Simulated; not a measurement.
# SrBr2Au, revPBE: a self-consistent calculation at fixed positions

Program: an electronic-structure code (development build), plane waves with its own PAW datasets. The system is an isolated atom, molecule or cluster in a periodic box.

## Input

Lengths are in Å, energies in eV and positions fractional. Keys for the starting density, mixing and convergence are left out.

```yaml
crystal:
  lattice:
    - [17.944119, 0.0, 0.0]
    - [0.0, 17.944119, 0.0]
    - [0.0, 0.0, 17.944119]
  atoms:
    - { symbol: Sr, position: [0.5, 0.5, 0.5] }
    - { symbol: Br, position: [0.394182943, 0.592513072, 0.384653189] }
    - { symbol: Au, position: [0.301669871, 0.5, 0.384653189] }
    - { symbol: Br, position: [0.394182943, 0.407486928, 0.384653189] }
kpoints:
  mp_grid: { grid: [1, 1, 1], shift: [0.0, 0.0, 0.0] }
magnetization:
  spin_polarized: false
scf:
  occupations: { method: fermi_dirac }
  lower_state_search: "off"
hamiltonian:
  pseudopotentials: { kind: paw }
  xc: revpbe
total_charge: -1
basis:
  ecutwfc: 420
```

## Result

- Free energy: -22286.0961 eV per cell, -5571.5240 eV per atom (its zero depends on the PAW datasets)
- Energy extrapolated to zero smearing: -22286.0557 eV per cell
- Valence electrons: 44
- k-points at the start of the run: 1
- Spin: not polarised

Electrons near each atom are the smooth valence density's integral over a sphere (radii in Å: Sr 1.40, Br 1.40, Au 1.40). The spheres may overlap, only waves up to 11 Å⁻¹ are summed, and the values aren't ionic charges.

| Atom | Electrons |
|---|---|
| Sr 1 | 7.89 |
| Br 2 | 6.21 |
| Au 3 | 17.95 |
| Br 4 | 6.21 |

Long-wave Fourier components of the smooth valence density, as its integral over the cell times exp(-iG·r), in electrons:

| h k l | d, Å | Re | Im |
|---|---|---|---|
| 0 0 1 | 17.944 | -34.5 | -21.9 |
| 0 1 0 | 17.944 | -40.5 | 0.00 |
| 1 0 0 | 17.944 | -26.9 | -26.5 |
| 0 1 1 | 12.688 | 31.9 | 19.9 |
| 0 1 -1 | 12.688 | 31.9 | -19.9 |
| 1 0 1 | 12.688 | 4.56 | 30.5 |
| 1 0 -1 | 12.688 | 39.3 | 8.42 |
| 1 1 0 | 12.688 | 24.3 | 24.6 |
| 1 -1 0 | 12.688 | 24.3 | 24.6 |
| 1 1 1 | 10.360 | -3.88 | -27.7 |
| 1 1 -1 | 10.360 | -36.1 | -8.43 |
| 1 -1 1 | 10.360 | -3.88 | -27.7 |
| 1 -1 -1 | 10.360 | -36.1 | -8.43 |
| 0 0 2 | 8.972 | 12.5 | 30.8 |

This state isn't known to be the ground state.
